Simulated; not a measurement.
# Fe6Pd2, PBE: a self-consistent calculation at fixed positions

Program: an electronic-structure code (development build), plane waves with its own PAW datasets. The cell is strained, with displaced atoms. It was generated, and needn't be a real material.

## Input

Lengths are in Å, energies in eV and positions fractional. Keys for the starting density, mixing and convergence are left out.

```yaml
crystal:
  lattice:
    - [7.809882, -0.029041, 0.024668]
    - [-0.014521, 3.923277, 0.037602]
    - [0.012334, 0.037602, 3.915628]
  atoms:
    - { symbol: Fe, position: [0.008076, 0.495864, 0.501623] }
    - { symbol: Fe, position: [0.498078, 0.50806, 0.46686] }
    - { symbol: Fe, position: [0.243276, 0.026194, 0.558541] }
    - { symbol: Fe, position: [0.772384, 0.981506, 0.470016] }
    - { symbol: Fe, position: [0.257215, 0.534702, 0.002617] }
    - { symbol: Fe, position: [0.738999, 0.540493, 0.983376] }
    - { symbol: Pd, position: [0.007828, 0.02925, 0.993699] }
    - { symbol: Pd, position: [0.507008, 0.012058, 0.960521] }
kpoints:
  mp_grid: { grid: [3, 5, 5], shift: [0.0, 0.0, 0.0] }
magnetization:
  spin_polarized: false
scf:
  occupations: { method: fermi_dirac }
  lower_state_search: "off"
hamiltonian:
  pseudopotentials: { kind: paw }
  xc: pbe
basis:
  ecutwfc: 420
```

## Result

- Free energy: -40822.2046 eV per cell, -5102.7756 eV per atom (its zero depends on the PAW datasets)
- Energy extrapolated to zero smearing: -40821.8119 eV per cell
- Valence electrons: 132
- k-points at the start of the run: 38
- Spin: not polarised

Electrons near each atom are the smooth valence density's integral over a sphere (radii in Å: Fe 1.40, Pd 1.40). The spheres may overlap, only waves up to 11 Å⁻¹ are summed, and the values aren't ionic charges.

| Atom | Electrons |
|---|---|
| Fe 1 | 15.40 |
| Fe 2 | 15.36 |
| Fe 3 | 15.48 |
| Fe 4 | 15.39 |
| Fe 5 | 15.42 |
| Fe 6 | 15.39 |
| Pd 7 | 17.28 |
| Pd 8 | 17.25 |

Long-wave Fourier components of the smooth valence density, as the integral over the cell of the density times exp(-iG·r), in electrons:

| h k l | d, Å | Re | Im |
|---|---|---|---|
| 1 0 0 | 7.810 | 1.00 | -1.19 |
| 0 1 0 | 3.923 | 1.85 | 2.22 |
| 0 0 1 | 3.915 | 2.50 | 4.77 |
| 2 0 0 | 3.905 | 2.16 | -1.67 |
| 1 -1 0 | 3.516 | 7.42 | 3.38 |
| 1 0 1 | 3.509 | 1.66 | -0.09 |
| 1 1 0 | 3.495 | -0.55 | -1.74 |
| 1 0 -1 | 3.491 | -8.59 | 0.30 |
| 0 1 1 | 2.798 | 2.07 | 8.66 |
| 2 -1 0 | 2.778 | 0.34 | 8.48 |
| 2 0 1 | 2.774 | 0.09 | -5.72 |
| 2 1 0 | 2.757 | -0.99 | -5.59 |
| 2 0 -1 | 2.756 | -2.77 | -1.80 |
| 0 1 -1 | 2.745 | -0.10 | -3.63 |

This state isn't known to be the ground state. Spin polarisation was switched off, and a magnetic state may lie much lower.
